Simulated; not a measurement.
# W2Mn4O8, PBE +U: a self-consistent calculation at fixed positions

Program: an electronic-structure code (development build), plane waves with its own PAW datasets. The cell is a known structure type with other elements put in, at an estimated volume. It was generated, and needn't be a real material.

## Input

Lengths are in Å, energies in eV and positions fractional. Keys for the starting density, mixing and convergence are left out.

```yaml
crystal:
  lattice:
    - [0.0, 4.19323233, 4.19323233]
    - [4.19323233, 0.0, 4.19323233]
    - [4.19323233, 4.19323233, 0.0]
  atoms:
    - { symbol: W, position: [0.125, 0.125, 0.125], spin: 1.0 }
    - { symbol: W, position: [0.875, 0.875, 0.875], spin: 1.0 }
    - { symbol: Mn, position: [0.5, 0.5, 0.5], spin: 4.5 }
    - { symbol: Mn, position: [0.0, 0.5, 0.5], spin: -4.5 }
    - { symbol: Mn, position: [0.5, 0.5, 0.0], spin: -4.5 }
    - { symbol: Mn, position: [0.5, 0.0, 0.5], spin: -4.5 }
    - { symbol: O, position: [0.2644, 0.2644, 0.2644], spin: 0.0 }
    - { symbol: O, position: [0.2932, 0.7356, 0.7356], spin: 0.0 }
    - { symbol: O, position: [0.2644, 0.2644, 0.7068], spin: 0.0 }
    - { symbol: O, position: [0.7356, 0.2932, 0.7356], spin: 0.0 }
    - { symbol: O, position: [0.7068, 0.2644, 0.2644], spin: 0.0 }
    - { symbol: O, position: [0.7356, 0.7356, 0.7356], spin: 0.0 }
    - { symbol: O, position: [0.2644, 0.7068, 0.2644], spin: 0.0 }
    - { symbol: O, position: [0.7356, 0.7356, 0.2932], spin: 0.0 }
kpoints:
  mp_grid: { grid: [4, 4, 4], shift: [0.0, 0.0, 0.0] }
magnetization:
  spin_polarized: true
scf:
  occupations: { method: fermi_dirac, width: 0.0215 }
hamiltonian:
  pseudopotentials: { kind: paw }
  xc: pbe
  hubbard:
    projectors: all-electron-ortho-atomic
    sites: [{ species: W, l: d, u_eff: 2.01 }]
basis:
  ecutwfc: 420
```

## Result

- Free energy: -40895.8715 eV per cell, -2921.1337 eV per atom (its zero depends on the PAW datasets)
- Energy extrapolated to zero smearing: -40895.8657 eV per cell
- Valence electrons: 136
- k-points at the start of the run: 13
- Spin: collinear
- Total spin moment of the cell: about -3.9 μB

Electrons near each atom are the smooth valence density's integral over a sphere (radii in Å: W 1.40, Mn 1.40, O 0.95). The spheres may overlap, only waves up to 11 Å⁻¹ are summed, and the values aren't ionic charges. The spin moments are the program's own, from other spheres that don't overlap.

| Atom | Electrons | Spin moment, μB |
|---|---|---|
| W 1 | 12.60 | 0.88 |
| W 2 | 12.60 | 0.88 |
| Mn 3 | 15.25 | 3.35 |
| Mn 4 | 15.28 | -3.28 |
| Mn 5 | 15.28 | -3.28 |
| Mn 6 | 15.28 | -3.28 |
| O 7 | 5.80 | -0.04 |
| O 8 | 5.80 | 0.00 |
| O 9 | 5.80 | 0.00 |
| O 10 | 5.80 | 0.00 |
| O 11 | 5.80 | 0.00 |
| O 12 | 5.80 | -0.04 |
| O 13 | 5.80 | 0.00 |
| O 14 | 5.80 | 0.00 |

Long-wave Fourier components of the smooth valence density, as its integral over the cell times exp(-iG·r), in electrons:

| h k l | d, Å | Re | Im |
|---|---|---|---|
| 0 0 1 | 4.842 | -16.3 | 0.00 |
| 0 1 0 | 4.842 | -16.3 | 0.00 |
| 1 0 0 | 4.842 | -16.3 | 0.00 |
| 1 1 1 | 4.842 | 16.3 | 0.00 |
| 0 1 1 | 4.193 | -0.04 | 0.00 |
| 1 0 1 | 4.193 | -0.04 | 0.00 |
| 1 1 0 | 4.193 | -0.04 | 0.00 |
| 0 1 -1 | 2.965 | 15.5 | 0.00 |
| 1 0 -1 | 2.965 | 15.5 | 0.00 |
| 1 1 2 | 2.965 | -15.5 | 0.00 |
| 1 2 1 | 2.965 | -15.5 | 0.00 |
| 1 -1 0 | 2.965 | 15.5 | 0.00 |
| 2 1 1 | 2.965 | -15.5 | 0.00 |
| 1 1 -1 | 2.529 | 25.5 | 0.00 |

This state isn't known to be the ground state.
